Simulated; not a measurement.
# Os2As4La2, PBE with spin-orbit coupling: a self-consistent calculation at fixed positions

Program: an electronic-structure code (development build), plane waves with its own PAW datasets. The cell is a known structure type with other elements put in, then strained and with its atoms displaced. It was generated, and needn't be a real material.

## Input

Lengths are in Å, energies in eV and positions fractional. Keys for the starting density, mixing and convergence are left out.

```yaml
crystal:
  lattice:
    - [3.89118, -0.017773, 0.011058]
    - [-0.017773, 3.85092, -0.036607]
    - [0.028545, -0.094499, 10.064794]
  atoms:
    - { symbol: Os, position: [0.734646, 0.246233, 0.009076] }
    - { symbol: Os, position: [0.254771, 0.731628, 0.98707] }
    - { symbol: As, position: [0.23215, 0.284884, 0.177235] }
    - { symbol: As, position: [0.757155, 0.743724, 0.82906] }
    - { symbol: La, position: [0.23945, 0.268654, 0.719611] }
    - { symbol: La, position: [0.768144, 0.729222, 0.271103] }
    - { symbol: As, position: [0.790773, 0.234803, 0.486303] }
    - { symbol: As, position: [0.247947, 0.756802, 0.504298] }
kpoints:
  mp_grid: { grid: [5, 5, 2], shift: [0.5, 0.5, 0.0] }
magnetization:
  noncollinear: true
  spin_orbit: true
scf:
  occupations: { method: fermi_dirac }
hamiltonian:
  pseudopotentials: { kind: paw_fr }
  xc: pbe
basis:
  ecutwfc: 420
```

## Result

- Free energy: -54766.3422 eV per cell, -6845.7928 eV per atom (its zero depends on the PAW datasets)
- Energy extrapolated to zero smearing: -54766.2304 eV per cell
- Valence electrons: 114
- k-points at the start of the run: 26
- Spin: spinor wavefunctions, with every site's spin moment under 0.01 μB

Electrons near each atom are the smooth valence density's integral over a sphere (radii in Å: Os 1.40, As 1.40, La 1.40). The spheres may overlap, only waves up to 11 Å⁻¹ are summed, and the values aren't ionic charges.

| Atom | Electrons |
|---|---|
| Os 1 | 14.94 |
| Os 2 | 14.97 |
| As 3 | 14.49 |
| As 4 | 14.52 |
| La 5 | 8.46 |
| La 6 | 8.52 |
| As 7 | 14.22 |
| As 8 | 14.23 |

Long-wave Fourier components of the smooth valence density, as its integral over the cell times exp(-iG·r), in electrons:

| h k l | d, Å | Re | Im |
|---|---|---|---|
| 0 0 1 | 10.063 | 11.5 | -0.84 |
| 0 0 2 | 5.032 | 22.1 | 1.88 |
| 1 0 0 | 3.891 | 4.57 | -0.39 |
| 0 1 0 | 3.850 | -3.89 | 0.25 |
| 1 0 1 | 3.636 | -10.3 | -0.06 |
| 1 0 -1 | 3.622 | 2.88 | 2.25 |
| 0 1 -1 | 3.619 | 8.28 | -1.04 |
| 0 1 1 | 3.574 | -15.5 | 2.32 |
| 0 0 3 | 3.354 | -18.2 | 0.55 |
| 1 0 2 | 3.086 | -19.1 | 0.02 |
| 0 1 -2 | 3.086 | 22.5 | -0.99 |
| 1 0 -2 | 3.070 | 18.6 | 0.05 |
| 0 1 2 | 3.030 | -16.0 | 1.79 |
| 1 -1 0 | 2.749 | -9.74 | 5.45 |

This state isn't known to be the ground state.
